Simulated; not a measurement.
# Cl3Al, PBE: a self-consistent calculation at fixed positions

Program: an electronic-structure code (development build), plane waves with its own PAW datasets. The cell is disordered. It was generated, and needn't be a real material.

## Input

Lengths are in Å, energies in eV and positions fractional. Keys for the starting density, mixing and convergence are left out.

```yaml
crystal:
  lattice:
    - [4.269696, -0.224906, 1.027712]
    - [0.546257, 4.584706, 0.464736]
    - [0.304362, 0.007167, 4.668833]
  atoms:
    - { symbol: Cl, position: [0.549882, 0.873768, 0.816728] }
    - { symbol: Cl, position: [0.513058, 0.523655, 0.339776] }
    - { symbol: Cl, position: [0.141464, 0.029962, 0.470886] }
    - { symbol: Al, position: [0.129029, 0.397684, 0.941107] }
kpoints:
  mp_grid: { grid: [4, 4, 4], shift: [0.5, 0.0, 0.5] }
magnetization:
  spin_polarized: false
scf:
  occupations: { method: fermi_dirac }
  lower_state_search: "off"
hamiltonian:
  pseudopotentials: { kind: paw }
  xc: pbe
basis:
  ecutwfc: 420
```

## Result

- Free energy: -3775.7222 eV per cell, -943.9306 eV per atom (its zero depends on the PAW datasets)
- Energy extrapolated to zero smearing: -3775.6772 eV per cell
- Valence electrons: 24
- k-points at the start of the run: 32
- Spin: not polarised

Electrons near each atom are the smooth valence density's integral over a sphere (radii in Å: Cl 1.28, Al 1.40). The spheres may overlap, only waves up to 11 Å⁻¹ are summed, and the values aren't ionic charges.

| Atom | Electrons |
|---|---|
| Cl 1 | 6.11 |
| Cl 2 | 6.12 |
| Cl 3 | 6.10 |
| Al 4 | 1.37 |

Long-wave Fourier components of the smooth valence density, as the integral over the cell of the density times exp(-iG·r), in electrons:

| h k l | d, Å | Re | Im |
|---|---|---|---|
| 0 1 0 | 4.605 | 2.69 | 2.76 |
| 0 0 1 | 4.452 | -4.66 | -0.21 |
| 1 0 0 | 4.193 | -5.83 | -2.61 |
| 1 0 1 | 3.620 | -2.95 | 2.71 |
| 0 1 1 | 3.350 | -3.14 | 6.36 |
| 1 1 0 | 3.193 | 1.65 | -5.87 |
| 0 1 -1 | 3.069 | 1.16 | -3.29 |
| 1 1 1 | 3.030 | -4.84 | -3.31 |
| 1 -1 0 | 3.015 | 4.60 | 1.48 |
| 1 -1 1 | 2.692 | -6.99 | -1.10 |
| 1 0 -1 | 2.688 | -0.41 | 2.71 |
| 1 -1 -1 | 2.338 | -1.31 | 5.15 |
| 1 1 -1 | 2.306 | -3.00 | 5.30 |
| 0 2 0 | 2.303 | 3.88 | 0.71 |

This state isn't known to be the ground state.
